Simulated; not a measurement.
# EuCo2Al9, PBE: a self-consistent calculation at fixed positions

Program: an electronic-structure code (development build), plane waves with its own PAW datasets. The cell is strained, with displaced atoms. It was generated, and needn't be a real material.

## Input

Lengths are in Å, energies in eV and positions fractional. Keys for the starting density, mixing and convergence are left out.

```yaml
crystal:
  lattice:
    - [7.849858, -0.017827, 0.037946]
    - [-3.940368, 6.844077, -0.035728]
    - [0.018807, -0.009588, 3.895753]
  atoms:
    - { symbol: Eu, position: [0.003353, 0.998694, 0.007745] }
    - { symbol: Co, position: [0.332093, 0.666637, 0.99899] }
    - { symbol: Co, position: [0.657516, 0.329757, 0.009644] }
    - { symbol: Al, position: [0.501289, 0.000723, 0.994937] }
    - { symbol: Al, position: [0.502011, 0.497176, 0.982499] }
    - { symbol: Al, position: [0.003721, 0.506329, 0.995179] }
    - { symbol: Al, position: [0.207606, 0.425248, 0.489912] }
    - { symbol: Al, position: [0.786953, 0.21785, 0.503742] }
    - { symbol: Al, position: [0.575195, 0.793801, 0.481908] }
    - { symbol: Al, position: [0.784134, 0.570239, 0.493984] }
    - { symbol: Al, position: [0.205747, 0.776941, 0.475561] }
    - { symbol: Al, position: [0.427159, 0.213704, 0.504275] }
kpoints:
  mp_grid: { grid: [3, 3, 5], shift: [0.5, 0.0, 0.0] }
magnetization:
  spin_polarized: false
scf:
  occupations: { method: fermi_dirac }
  lower_state_search: "off"
hamiltonian:
  pseudopotentials: { kind: paw }
  xc: pbe
basis:
  ecutwfc: 420
```

## Result

- Free energy: -23854.3329 eV per cell, -1987.8611 eV per atom (its zero depends on the PAW datasets)
- Energy extrapolated to zero smearing: -23853.8609 eV per cell
- Valence electrons: 78
- k-points at the start of the run: 23
- Spin: not polarised

Electrons near each atom are the smooth valence density's integral over a sphere (radii in Å: Eu 1.40, Co 1.39, Al 1.40). The spheres may overlap, only waves up to 11 Å⁻¹ are summed, and the values aren't ionic charges.

| Atom | Electrons |
|---|---|
| Eu 1 | 14.67 |
| Co 2 | 17.29 |
| Co 3 | 17.33 |
| Al 4 | 2.43 |
| Al 5 | 2.44 |
| Al 6 | 2.44 |
| Al 7 | 2.19 |
| Al 8 | 2.20 |
| Al 9 | 2.17 |
| Al 10 | 2.22 |
| Al 11 | 2.23 |
| Al 12 | 2.23 |

Long-wave Fourier components of the smooth valence density, as its integral over the cell times exp(-iG·r), in electrons:

| h k l | d, Å | Re | Im |
|---|---|---|---|
| 0 1 0 | 6.835 | -5.18 | -0.09 |
| 1 -1 0 | 6.820 | -5.18 | -0.87 |
| 1 0 0 | 6.794 | -5.90 | -0.79 |
| 1 -2 0 | 3.949 | 38.7 | 0.08 |
| 1 1 0 | 3.933 | 38.4 | 1.29 |
| 2 -1 0 | 3.925 | 38.4 | 1.03 |
| 0 0 1 | 3.896 | 36.5 | -1.54 |
| 0 2 0 | 3.417 | -2.82 | -0.14 |
| 2 -2 0 | 3.410 | -2.93 | -1.36 |
| 1 -1 1 | 3.399 | -3.39 | -0.67 |
| 2 0 0 | 3.397 | -1.06 | -1.52 |
| 0 1 -1 | 3.392 | -2.19 | 0.23 |
| 1 0 1 | 3.388 | -3.04 | -0.94 |
| 0 1 1 | 3.377 | -3.27 | -0.21 |

This state isn't known to be the ground state.
